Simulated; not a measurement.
# Sb4Nb2, a composed functional: a self-consistent calculation at fixed positions

Program: an electronic-structure code (development build), plane waves with its own PAW datasets. The cell is strained, with displaced atoms. It was generated, and needn't be a real material.

## Input

Lengths are in Å, energies in eV and positions fractional. Keys for the starting density, mixing and convergence are left out.

```yaml
crystal:
  lattice:
    - [0.084851, 3.593209, 0.014781]
    - [5.091934, -1.677182, 0.052019]
    - [-0.993719, 1.745139, -7.175099]
  atoms:
    - { symbol: Sb, position: [0.461266, 0.741678, 0.871939] }
    - { symbol: Sb, position: [0.620185, 0.302743, 0.112162] }
    - { symbol: Sb, position: [0.843506, 0.23323, 0.547629] }
    - { symbol: Sb, position: [0.143582, 0.765398, 0.473431] }
    - { symbol: Nb, position: [0.147986, 0.117366, 0.81332], spin: 1.0 }
    - { symbol: Nb, position: [0.864855, 0.882688, 0.182594], spin: 1.0 }
kpoints:
  mp_grid: { grid: [3, 2, 2], shift: [0, 0, 0] }
magnetization:
  spin_polarized: true
scf:
  occupations: { method: fermi_dirac }
hamiltonian:
  pseudopotentials: { kind: paw }
  xc:
    exchange: pbe
    correlation: pbe
    exx: { coeff: 0.148, omega: 0.326 }
basis:
  ecutwfc: 420
```

## Result

The hybrid ran on the mesh above. Its free energy and density were then corrected to a 5×4×3 mesh, by adding the change that a PBE run showed between the two meshes.

- Free energy: -35056.1833 eV per cell, -5842.6972 eV per atom (its zero depends on the PAW datasets)
- Valence electrons: 86
- k-points at the start of the run: 8
- Spin: collinear, with every site's spin moment under 0.01 μB

Electrons near each atom are the smooth valence density's integral over a sphere (radii in Å: Sb 1.40, Nb 1.40). The spheres may overlap, only waves up to 11 Å⁻¹ are summed, and the values aren't ionic charges.

| Atom | Electrons |
|---|---|
| Sb 1 | 13.32 |
| Sb 2 | 13.26 |
| Sb 3 | 13.27 |
| Sb 4 | 13.23 |
| Nb 5 | 11.52 |
| Nb 6 | 11.30 |

Long-wave Fourier components of the smooth valence density, as its integral over the cell times exp(-iG·r), in electrons:

| h k l | d, Å | Re | Im |
|---|---|---|---|
| 0 0 1 | 7.170 | 2.64 | 2.83 |
| 0 1 0 | 5.069 | 12.9 | 0.62 |
| 0 1 -1 | 4.477 | -1.54 | -2.78 |
| 0 1 1 | 3.868 | 1.26 | 1.61 |
| 0 0 2 | 3.585 | 8.11 | -2.52 |
| 1 0 0 | 3.385 | 4.53 | 4.39 |
| 1 0 1 | 3.295 | -5.89 | 1.23 |
| 1 -1 1 | 3.282 | 2.19 | 0.61 |
| 1 -1 0 | 3.219 | -5.20 | -0.43 |
| 0 1 -2 | 3.166 | 13.1 | -2.54 |
| 1 0 -1 | 2.870 | -28.3 | 4.58 |
| 1 -1 2 | 2.794 | -29.3 | 1.00 |
| 0 1 2 | 2.735 | -22.2 | 1.40 |
| 1 0 2 | 2.714 | 22.8 | -2.36 |

This state isn't known to be the ground state.
